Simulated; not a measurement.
# AsK, PBE: a self-consistent calculation at fixed positions

Program: an electronic-structure code (development build), plane waves with its own PAW datasets. The system is an isolated atom, molecule or cluster in a periodic box.

## Input

Lengths are in Å, energies in eV and positions fractional. Keys for the starting density, mixing and convergence are left out.

```yaml
crystal:
  lattice:
    - [13.633183, 0.0, 0.0]
    - [0.0, 11.106489, 0.0]
    - [0.0, 0.0, 11.804814]
  atoms:
    - { symbol: As, position: [0.95434, 0.085854, 0.292879] }
    - { symbol: K, position: [0.108828, 0.857345, 0.273671] }
kpoints:
  mp_grid: { grid: [1, 1, 1], shift: [0.0, 0.0, 0.0] }
magnetization:
  spin_polarized: false
scf:
  occupations: { method: cold, width: 0.057 }
  lower_state_search: "off"
hamiltonian:
  pseudopotentials: { kind: paw }
  xc: pbe
basis:
  ecutwfc: 420
```

## Result

- Free energy: -6390.6249 eV per cell, -3195.3125 eV per atom (its zero depends on the PAW datasets)
- Energy extrapolated to zero smearing: -6390.6157 eV per cell
- Valence electrons: 24
- k-points at the start of the run: 1
- Spin: not polarised

Electrons near each atom are the smooth valence density's integral over a sphere (radii in Å: As 1.40, K 1.40). The spheres may overlap, only waves up to 11 Å⁻¹ are summed, and the values aren't ionic charges.

| Atom | Electrons |
|---|---|
| As 1 | 13.59 |
| K 2 | 7.80 |

Long-wave Fourier components of the smooth valence density, as its integral over the cell times exp(-iG·r), in electrons:

| h k l | d, Å | Re | Im |
|---|---|---|---|
| 1 0 0 | 13.633 | 20.9 | -0.88 |
| 0 0 1 | 11.805 | -5.19 | -22.5 |
| 0 1 0 | 11.107 | 17.9 | -1.37 |
| 1 0 1 | 8.924 | -5.58 | -19.9 |
| 1 0 -1 | 8.924 | -3.68 | 19.2 |
| 1 1 0 | 8.611 | 21.7 | -1.99 |
| 1 -1 0 | 8.611 | 9.87 | 2.75 |
| 0 1 1 | 8.089 | -5.13 | -15.7 |
| 0 1 -1 | 8.089 | -2.88 | 17.8 |
| 1 1 1 | 6.957 | -6.52 | -19.7 |
| 1 1 -1 | 6.957 | -2.90 | 21.1 |
| 1 -1 1 | 6.957 | -0.14 | -10.8 |
| 1 -1 -1 | 6.957 | -4.91 | 7.58 |
| 2 0 0 | 6.817 | 13.3 | 0.15 |

This state isn't known to be the ground state.
